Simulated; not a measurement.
# Be2Pd2, r2SCAN: a self-consistent calculation at fixed positions

Program: an electronic-structure code (development build), plane waves with its own PAW datasets. The cell is a slab in vacuum. It was generated, and needn't be a real material.

## Input

Lengths are in Å, energies in eV and positions fractional. Keys for the starting density, mixing and convergence are left out.

```yaml
crystal:
  lattice:
    - [2.872282, 0.0, 0.0]
    - [-0.004578, -2.837821, 0.0]
    - [0.0, 0.0, 12.789501]
  atoms:
    - { symbol: Be, position: [0.018874, 0.997767, 0.059933] }
    - { symbol: Be, position: [0.026998, 0.991069, 0.273968] }
    - { symbol: Pd, position: [0.523706, 0.487746, 0.164636] }
    - { symbol: Pd, position: [0.521726, 0.4692, 0.383628] }
kpoints:
  mp_grid: { grid: [6, 6, 1], shift: [0.5, 0.0, 0.0] }
magnetization:
  spin_polarized: false
scf:
  occupations: { method: fermi_dirac }
  lower_state_search: "off"
hamiltonian:
  pseudopotentials: { kind: paw }
  xc: r2scan
basis:
  ecutwfc: 500
```

## Result

- Free energy: -14158.1868 eV per cell, -3539.5467 eV per atom (its zero depends on the PAW datasets)
- Energy extrapolated to zero smearing: -14158.1611 eV per cell
- Valence electrons: 40
- k-points at the start of the run: 18
- Spin: not polarised

Electrons near each atom are the smooth valence density's integral over a sphere (radii in Å: Be 1.31, Pd 1.40). The spheres may overlap, only waves up to 11 Å⁻¹ are summed, and the values aren't ionic charges.

| Atom | Electrons |
|---|---|
| Be 1 | 1.64 |
| Be 2 | 2.06 |
| Pd 3 | 17.55 |
| Pd 4 | 17.29 |

Long-wave Fourier components of the smooth valence density, as its integral over the cell times exp(-iG·r), in electrons:

| h k l | d, Å | Re | Im |
|---|---|---|---|
| 0 0 1 | 12.790 | -2.67 | -29.3 |
| 0 0 2 | 6.395 | -6.40 | 1.28 |
| 0 0 3 | 4.263 | -5.03 | -12.3 |
| 0 0 4 | 3.197 | -18.2 | 11.7 |
| 1 0 0 | 2.872 | -21.5 | 3.08 |
| 0 1 0 | 2.838 | -21.2 | -2.98 |
| 1 0 1 | 2.803 | 5.00 | 15.8 |
| 1 0 -1 | 2.803 | 0.38 | -16.4 |
| 0 1 1 | 2.770 | 0.45 | 17.0 |
| 0 1 -1 | 2.770 | 4.67 | -14.8 |
| 1 0 2 | 2.620 | 3.56 | -1.90 |
| 1 0 -2 | 2.620 | 3.68 | 0.81 |
| 0 1 2 | 2.594 | 4.89 | -1.04 |
| 0 1 -2 | 2.594 | 2.35 | 1.36 |

This state isn't known to be the ground state.
